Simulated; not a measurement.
# KSe3Co, r2SCAN +U: a self-consistent calculation at fixed positions

Program: an electronic-structure code (development build), plane waves with its own PAW datasets. The cell is a known structure type with other elements put in, then strained and with its atoms displaced. It was generated, and needn't be a real material.

## Input

Lengths are in Å, energies in eV and positions fractional. Keys for the starting density, mixing and convergence are left out.

```yaml
crystal:
  lattice:
    - [4.583684, -0.01847, 0.041488]
    - [-0.01847, 4.607242, -0.053818]
    - [0.041488, -0.053818, 4.614942]
  atoms:
    - { symbol: K, position: [0.993169, 0.017339, 0.994911], spin: 0.0 }
    - { symbol: Se, position: [0.998233, 0.485091, 0.484985], spin: 0.0 }
    - { symbol: Se, position: [0.495368, 0.989479, 0.489937], spin: 0.0 }
    - { symbol: Se, position: [0.499774, 0.511218, 0.984984], spin: 0.0 }
    - { symbol: Co, position: [0.508414, 0.513921, 0.490444], spin: 3.0 }
kpoints:
  mp_grid: { grid: [4, 4, 4], shift: [0.0, 0.5, 0.5] }
magnetization:
  spin_polarized: true
scf:
  occupations: { method: fermi_dirac }
hamiltonian:
  pseudopotentials: { kind: paw }
  xc: r2scan
  hubbard:
    projectors: all-electron-ortho-atomic
    sites:
      - { species: Co, l: d, u_eff: 5.98 }
      - { species: Se, l: p, u_eff: 0.0 }
    v: [{ species: [Co, Se], l: [d, p], v: 1.06, r_cut: 2.631 }]
basis:
  ecutwfc: 500
```

## Result

- Free energy: -23106.7414 eV per cell, -4621.3483 eV per atom (its zero depends on the PAW datasets)
- Energy extrapolated to zero smearing: -23106.6937 eV per cell
- Valence electrons: 74
- k-points at the start of the run: 32
- Spin: collinear
- Total spin moment of the cell: about 1.5 μB

Electrons near each atom are the smooth valence density's integral over a sphere (radii in Å: K 1.40, Se 1.40, Co 1.39). The spheres may overlap, only waves up to 11 Å⁻¹ are summed, and the values aren't ionic charges. The spin moments are the program's own, from other spheres that don't overlap.

| Atom | Electrons | Spin moment, μB |
|---|---|---|
| K 1 | 7.92 | 0.00 |
| Se 2 | 15.14 | -0.13 |
| Se 3 | 15.15 | -0.11 |
| Se 4 | 15.11 | -0.12 |
| Co 5 | 17.14 | 2.05 |

Long-wave Fourier components of the smooth valence density, as its integral over the cell times exp(-iG·r), in electrons:

| h k l | d, Å | Re | Im |
|---|---|---|---|
| 0 0 1 | 4.613 | -21.2 | -1.50 |
| 0 1 0 | 4.606 | -21.2 | 1.12 |
| 1 0 0 | 4.583 | -21.2 | 0.81 |
| 0 1 -1 | 3.298 | 6.90 | -0.85 |
| 1 0 1 | 3.281 | 7.00 | -0.77 |
| 1 -1 0 | 3.261 | 6.83 | 3.48 |
| 1 1 0 | 3.236 | 6.83 | -5.27 |
| 1 0 -1 | 3.223 | 6.83 | 0.21 |
| 0 1 1 | 3.222 | 6.74 | -0.41 |
| 1 -1 1 | 2.701 | 22.9 | 1.76 |
| 1 1 -1 | 2.654 | 22.8 | 0.73 |
| 1 1 1 | 2.645 | 22.3 | 4.63 |
| 1 -1 -1 | 2.627 | 22.3 | -2.16 |
| 0 0 2 | 2.307 | 40.7 | 5.98 |

This state isn't known to be the ground state.
